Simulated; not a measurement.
# RbCuCs2F6, PBE: a self-consistent calculation at fixed positions

Program: an electronic-structure code (development build), plane waves with its own PAW datasets. The cell is a known structure type with other elements put in, at an estimated volume. It was generated, and needn't be a real material.

## Input

Lengths are in Å, energies in eV and positions fractional. Keys for the starting density, mixing and convergence are left out.

```yaml
crystal:
  lattice:
    - [0.0, 4.664194, 4.664194]
    - [4.664194, 0.0, 4.664194]
    - [4.664194, 4.664194, 0.0]
  atoms:
    - { symbol: Rb, position: [0.5, 0.5, 0.5] }
    - { symbol: Cu, position: [0.0, 0.0, 0.0] }
    - { symbol: Cs, position: [0.25, 0.25, 0.25] }
    - { symbol: Cs, position: [0.75, 0.75, 0.75] }
    - { symbol: F, position: [0.7762, 0.2238, 0.2238] }
    - { symbol: F, position: [0.2238, 0.7762, 0.2238] }
    - { symbol: F, position: [0.2238, 0.7762, 0.7762] }
    - { symbol: F, position: [0.7762, 0.2238, 0.7762] }
    - { symbol: F, position: [0.2238, 0.2238, 0.7762] }
    - { symbol: F, position: [0.7762, 0.7762, 0.2238] }
kpoints:
  mp_grid: { grid: [4, 4, 4], shift: [0.0, 0.0, 0.0] }
magnetization:
  spin_polarized: false
scf:
  occupations: { method: cold, width: 0.011 }
  lower_state_search: "off"
hamiltonian:
  pseudopotentials: { kind: paw }
  xc: pbe
basis:
  ecutwfc: 420
```

## Result

- Free energy: -26089.2784 eV per cell, -2608.9278 eV per atom (its zero depends on the PAW datasets)
- Energy extrapolated to zero smearing: -26089.2778 eV per cell
- Valence electrons: 88
- k-points at the start of the run: 8
- Spin: not polarised

Electrons near each atom are the smooth valence density's integral over a sphere (radii in Å: Rb 1.40, Cu 1.40, Cs 1.40, F 0.96). The spheres may overlap, only waves up to 11 Å⁻¹ are summed, and the values aren't ionic charges.

| Atom | Electrons |
|---|---|
| Rb 1 | 7.55 |
| Cu 2 | 18.28 |
| Cs 3 | 6.70 |
| Cs 4 | 6.70 |
| F 5 | 6.63 |
| F 6 | 6.63 |
| F 7 | 6.63 |
| F 8 | 6.63 |
| F 9 | 6.63 |
| F 10 | 6.63 |

Long-wave Fourier components of the smooth valence density, as its integral over the cell times exp(-iG·r), in electrons:

| h k l | d, Å | Re | Im |
|---|---|---|---|
| 0 0 1 | 5.386 | 16.7 | 0.00 |
| 0 1 0 | 5.386 | 16.7 | 0.00 |
| 1 0 0 | 5.386 | 16.7 | 0.00 |
| 1 1 1 | 5.386 | 16.7 | 0.00 |
| 0 1 1 | 4.664 | 25.3 | 0.00 |
| 1 0 1 | 4.664 | 25.3 | 0.00 |
| 1 1 0 | 4.664 | 25.3 | 0.00 |
| 0 1 -1 | 3.298 | 16.3 | 0.00 |
| 1 0 -1 | 3.298 | 16.3 | 0.00 |
| 1 1 2 | 3.298 | 16.3 | 0.00 |
| 1 2 1 | 3.298 | 16.3 | 0.00 |
| 1 -1 0 | 3.298 | 16.3 | 0.00 |
| 2 1 1 | 3.298 | 16.3 | 0.00 |
| 0 1 2 | 2.813 | 8.47 | 0.00 |

This state isn't known to be the ground state.
